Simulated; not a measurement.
# Os4Th2, r2SCAN: a self-consistent calculation at fixed positions

Program: an electronic-structure code (development build), plane waves with its own PAW datasets. The cell is a known structure type with other elements put in, at an estimated volume. It was generated, and needn't be a real material.

## Input

Lengths are in Å, energies in eV and positions fractional. Keys for the starting density, mixing and convergence are left out.

```yaml
crystal:
  lattice:
    - [0.0, 3.891612, 3.891612]
    - [3.891612, 0.0, 3.891612]
    - [3.891612, 3.891612, 0.0]
  atoms:
    - { symbol: Os, position: [0.625, 0.625, 0.625] }
    - { symbol: Os, position: [0.125, 0.625, 0.625] }
    - { symbol: Os, position: [0.625, 0.625, 0.125] }
    - { symbol: Os, position: [0.625, 0.125, 0.625] }
    - { symbol: Th, position: [0.0, 0.0, 0.0] }
    - { symbol: Th, position: [0.25, 0.25, 0.25] }
kpoints:
  mp_grid: { grid: [4, 4, 4], shift: [0.0, 0.0, 0.0] }
magnetization:
  spin_polarized: false
scf:
  occupations: { method: fermi_dirac }
  lower_state_search: "off"
hamiltonian:
  pseudopotentials: { kind: paw }
  xc: r2scan
basis:
  ecutwfc: 500
```

## Result

- Free energy: -72081.1106 eV per cell, -12013.5184 eV per atom (its zero depends on the PAW datasets)
- Energy extrapolated to zero smearing: -72081.0233 eV per cell
- Valence electrons: 88
- k-points at the start of the run: 8
- Spin: not polarised

Electrons near each atom are the smooth valence density's integral over a sphere (radii in Å: Os 1.40, Th 1.40). The spheres may overlap, only waves up to 11 Å⁻¹ are summed, and the values aren't ionic charges.

| Atom | Electrons |
|---|---|
| Os 1 | 14.91 |
| Os 2 | 14.91 |
| Os 3 | 14.91 |
| Os 4 | 14.91 |
| Th 5 | 8.65 |
| Th 6 | 8.65 |

Long-wave Fourier components of the smooth valence density, as its integral over the cell times exp(-iG·r), in electrons:

| h k l | d, Å | Re | Im |
|---|---|---|---|
| 0 1 0 | 4.494 | -10.4 | 10.4 |
| 1 0 0 | 4.494 | -10.4 | 10.4 |
| 0 0 1 | 4.494 | -10.4 | 10.4 |
| 1 1 1 | 4.494 | -10.4 | -10.4 |
| 0 1 -1 | 2.752 | 6.07 | 0.00 |
| 1 0 -1 | 2.752 | 6.07 | 0.00 |
| 1 2 1 | 2.752 | 6.07 | 0.00 |
| 1 -1 0 | 2.752 | 6.07 | 0.00 |
| 2 1 1 | 2.752 | 6.07 | 0.00 |
| 1 1 2 | 2.752 | 6.07 | 0.00 |
| 0 2 1 | 2.347 | 11.4 | 11.4 |
| 1 -1 1 | 2.347 | 11.4 | -11.4 |
| 1 -1 -1 | 2.347 | 11.4 | 11.4 |
| 2 0 1 | 2.347 | 11.4 | 11.4 |

This state isn't known to be the ground state.
